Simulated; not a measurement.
# Ti4Ca2O8, RPBE: a self-consistent calculation at fixed positions

Program: an electronic-structure code (development build), plane waves with its own PAW datasets. The cell is a slab in vacuum. It was generated, and needn't be a real material.

## Input

Lengths are in Å, energies in eV and positions fractional. Keys for the starting density, mixing and convergence are left out.

```yaml
crystal:
  lattice:
    - [3.177852, 0.0, 0.0]
    - [1.68751, -5.114366, 0.0]
    - [0.0, 0.0, 25.3096558]
  atoms:
    - { symbol: Ti, position: [0.949065, 0.205349, 0.54041645] }
    - { symbol: Ti, position: [0.214513, 0.694653, 0.59070171] }
    - { symbol: Ti, position: [0.872862, 0.248553, 0.39902299] }
    - { symbol: Ti, position: [0.118095, 0.735265, 0.34601294] }
    - { symbol: Ca, position: [0.66052, 0.740327, 0.47213133] }
    - { symbol: Ca, position: [0.483599, 0.178587, 0.66198401] }
    - { symbol: O, position: [0.581406, 0.964962, 0.56661587] }
    - { symbol: O, position: [0.514594, 0.986198, 0.37702886] }
    - { symbol: O, position: [0.991715, 0.107991, 0.46775453] }
    - { symbol: O, position: [0.154215, 0.820182, 0.6641598] }
    - { symbol: O, position: [0.861067, 0.422607, 0.60632989] }
    - { symbol: O, position: [0.314314, 0.488162, 0.52649493] }
    - { symbol: O, position: [0.768591, 0.459728, 0.33584021] }
    - { symbol: O, position: [0.275055, 0.506884, 0.41138496] }
kpoints:
  mp_grid: { grid: [6, 4, 1], shift: [0.5, 0.5, 0.0] }
magnetization:
  spin_polarized: false
scf:
  occupations: { method: fermi_dirac, width: 0.0754 }
  lower_state_search: "off"
hamiltonian:
  pseudopotentials: { kind: paw }
  xc: rpbe
efield:
  axis: 3
  dipole_correction: true
  amplitude: 0.236
basis:
  ecutwfc: 420
```

## Result

- Free energy: -18228.9813 eV per cell, -1302.0701 eV per atom (its zero depends on the PAW datasets)
- Energy extrapolated to zero smearing: -18228.8957 eV per cell
- Valence electrons: 116
- k-points at the start of the run: 12
- Spin: not polarised

Electrons near each atom are the smooth valence density's integral over a sphere (radii in Å: Ti 1.40, Ca 1.40, O 0.95). The spheres may overlap, only waves up to 11 Å⁻¹ are summed, and the values aren't ionic charges.

| Atom | Electrons |
|---|---|
| Ti 1 | 11.50 |
| Ti 2 | 11.42 |
| Ti 3 | 11.65 |
| Ti 4 | 11.00 |
| Ca 5 | 8.55 |
| Ca 6 | 8.48 |
| O 7 | 5.70 |
| O 8 | 5.67 |
| O 9 | 5.78 |
| O 10 | 5.60 |
| O 11 | 5.73 |
| O 12 | 5.75 |
| O 13 | 5.67 |
| O 14 | 5.74 |

Long-wave Fourier components of the smooth valence density, as its integral over the cell times exp(-iG·r), in electrons:

| h k l | d, Å | Re | Im |
|---|---|---|---|
| 0 0 1 | 25.310 | -90.2 | -2.21 |
| 0 0 2 | 12.655 | 32.5 | 1.91 |
| 0 0 3 | 8.437 | 16.0 | 2.04 |
| 0 0 4 | 6.327 | -29.1 | -8.36 |
| 0 1 0 | 5.114 | -2.31 | -0.23 |
| 0 0 5 | 5.062 | 13.1 | 13.4 |
| 0 1 1 | 5.013 | 3.67 | 7.69 |
| 0 1 -1 | 5.013 | -0.21 | -3.75 |
| 0 1 2 | 4.742 | -0.31 | -9.48 |
| 0 1 -2 | 4.742 | -0.12 | -1.03 |
| 0 1 3 | 4.373 | -6.34 | 2.96 |
| 0 1 -3 | 4.373 | 2.96 | 9.51 |
| 0 0 6 | 4.218 | 5.43 | -13.5 |
| 0 1 4 | 3.978 | 10.3 | 5.32 |

This state isn't known to be the ground state.
